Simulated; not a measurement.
# Au2Ag2La2, PBE: a self-consistent calculation at fixed positions

Program: an electronic-structure code (development build), plane waves with its own PAW datasets. The cell is a known structure type with other elements put in, then strained and with its atoms displaced. It was generated, and needn't be a real material.

## Input

Lengths are in Å, energies in eV and positions fractional. Keys for the starting density, mixing and convergence are left out.

```yaml
crystal:
  lattice:
    - [2.179965, 3.961145, 0.05367]
    - [-2.288589, 4.023858, 0.11122]
    - [-0.099692, 0.16491, 7.725689]
  atoms:
    - { symbol: Au, position: [0.337878, 0.39857, 0.45723] }
    - { symbol: Au, position: [0.606818, 0.733685, 0.95108] }
    - { symbol: Ag, position: [0.370087, 0.379791, 0.004894] }
    - { symbol: Ag, position: [0.707251, 0.645855, 0.495864] }
    - { symbol: La, position: [0.970274, 0.013589, 0.268165] }
    - { symbol: La, position: [0.987774, 0.985063, 0.732995] }
kpoints:
  mp_grid: { grid: [5, 5, 3], shift: [0.5, 0.5, 0.0] }
magnetization:
  spin_polarized: false
scf:
  occupations: { method: fermi_dirac }
  lower_state_search: "off"
hamiltonian:
  pseudopotentials: { kind: paw }
  xc: pbe
basis:
  ecutwfc: 420
```

## Result

- Free energy: -53981.4208 eV per cell, -8996.9035 eV per atom (its zero depends on the PAW datasets)
- Energy extrapolated to zero smearing: -53981.3527 eV per cell
- Valence electrons: 98
- k-points at the start of the run: 38
- Spin: not polarised

Electrons near each atom are the smooth valence density's integral over a sphere (radii in Å: Au 1.40, Ag 1.40, La 1.40). The spheres may overlap, only waves up to 11 Å⁻¹ are summed, and the values aren't ionic charges.

| Atom | Electrons |
|---|---|
| Au 1 | 18.15 |
| Au 2 | 18.04 |
| Ag 3 | 18.33 |
| Ag 4 | 18.43 |
| La 5 | 8.30 |
| La 6 | 8.25 |

Long-wave Fourier components of the smooth valence density, as its integral over the cell times exp(-iG·r), in electrons:

| h k l | d, Å | Re | Im |
|---|---|---|---|
| 0 0 1 | 7.719 | -2.23 | -0.35 |
| 1 1 0 | 3.989 | -6.19 | 6.83 |
| 0 1 0 | 3.942 | -21.1 | 7.37 |
| 0 0 2 | 3.859 | 41.7 | 15.3 |
| 1 0 0 | 3.853 | -21.1 | 1.73 |
| 1 1 1 | 3.605 | 8.37 | -0.20 |
| 0 1 1 | 3.573 | -0.85 | 2.52 |
| 1 1 -1 | 3.485 | -5.09 | 3.30 |
| 0 1 -1 | 3.452 | 13.0 | -3.47 |
| 1 0 -1 | 3.450 | -5.19 | -4.24 |
| 1 0 1 | 3.446 | -14.9 | -5.91 |
| 1 1 2 | 2.833 | -18.9 | -0.88 |
| 0 1 2 | 2.818 | -35.3 | -0.37 |
| 1 0 -2 | 2.729 | -28.8 | 6.86 |

This state isn't known to be the ground state.
